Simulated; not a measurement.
# Ni4As4S4, r2SCAN: a self-consistent calculation at fixed positions

Program: an electronic-structure code (development build), plane waves with its own PAW datasets. The cell is a known structure type with other elements put in, at an estimated volume. It was generated, and needn't be a real material.

## Input

Lengths are in Å, energies in eV and positions fractional. Keys for the starting density, mixing and convergence are left out.

```yaml
crystal:
  lattice:
    - [5.60742765, 0.0, 0.0]
    - [0.0, 5.60742765, 0.0]
    - [0.0, 0.0, 5.60742765]
  atoms:
    - { symbol: Ni, position: [0.0001, 0.0001, 0.0001] }
    - { symbol: Ni, position: [0.4999, 0.9999, 0.5001] }
    - { symbol: Ni, position: [0.5001, 0.4999, 0.9999] }
    - { symbol: Ni, position: [0.9999, 0.5001, 0.4999] }
    - { symbol: As, position: [0.6208, 0.6208, 0.6208] }
    - { symbol: As, position: [0.8792, 0.3792, 0.1208] }
    - { symbol: As, position: [0.1208, 0.8792, 0.3792] }
    - { symbol: As, position: [0.3792, 0.1208, 0.8792] }
    - { symbol: S, position: [0.3789, 0.3789, 0.3789] }
    - { symbol: S, position: [0.1211, 0.6211, 0.8789] }
    - { symbol: S, position: [0.8789, 0.1211, 0.6211] }
    - { symbol: S, position: [0.6211, 0.8789, 0.1211] }
kpoints:
  mp_grid: { grid: [3, 3, 3], shift: [0.0, 0.0, 0.0] }
magnetization:
  spin_polarized: false
scf:
  occupations: { method: fermi_dirac, width: 0.0275 }
  lower_state_search: "off"
hamiltonian:
  pseudopotentials: { kind: paw }
  xc: r2scan
basis:
  ecutwfc: 500
```

## Result

- Free energy: -46466.9975 eV per cell, -3872.2498 eV per atom (its zero depends on the PAW datasets)
- Energy extrapolated to zero smearing: -46466.9844 eV per cell
- Valence electrons: 156
- k-points at the start of the run: 4
- Spin: not polarised

Electrons near each atom are the smooth valence density's integral over a sphere (radii in Å: Ni 1.38, As 1.40, S 1.32). The spheres may overlap, only waves up to 11 Å⁻¹ are summed, and the values aren't ionic charges.

| Atom | Electrons |
|---|---|
| Ni 1 | 18.12 |
| Ni 2 | 18.12 |
| Ni 3 | 18.12 |
| Ni 4 | 18.12 |
| As 5 | 14.25 |
| As 6 | 14.25 |
| As 7 | 14.25 |
| As 8 | 14.25 |
| S 9 | 5.51 |
| S 10 | 5.51 |
| S 11 | 5.51 |
| S 12 | 5.51 |

Long-wave Fourier components of the smooth valence density, as its integral over the cell times exp(-iG·r), in electrons:

| h k l | d, Å | Re | Im |
|---|---|---|---|
| 0 1 1 | 3.965 | 0.00 | -16.0 |
| 0 1 -1 | 3.965 | 0.00 | -16.0 |
| 1 0 1 | 3.965 | 0.00 | -16.0 |
| 1 0 -1 | 3.965 | 0.00 | 16.0 |
| 1 1 0 | 3.965 | 0.00 | -16.0 |
| 1 -1 0 | 3.965 | 0.00 | -16.0 |
| 1 1 1 | 3.237 | 36.0 | -9.84 |
| 1 1 -1 | 3.237 | 36.0 | 9.84 |
| 1 -1 1 | 3.237 | 36.0 | 9.84 |
| 1 -1 -1 | 3.237 | 36.0 | -9.84 |
| 0 0 2 | 2.804 | 55.2 | 0.00 |
| 0 2 0 | 2.804 | 55.2 | 0.00 |
| 2 0 0 | 2.804 | 55.2 | 0.00 |
| 0 1 2 | 2.508 | 0.00 | 20.1 |

This state isn't known to be the ground state.
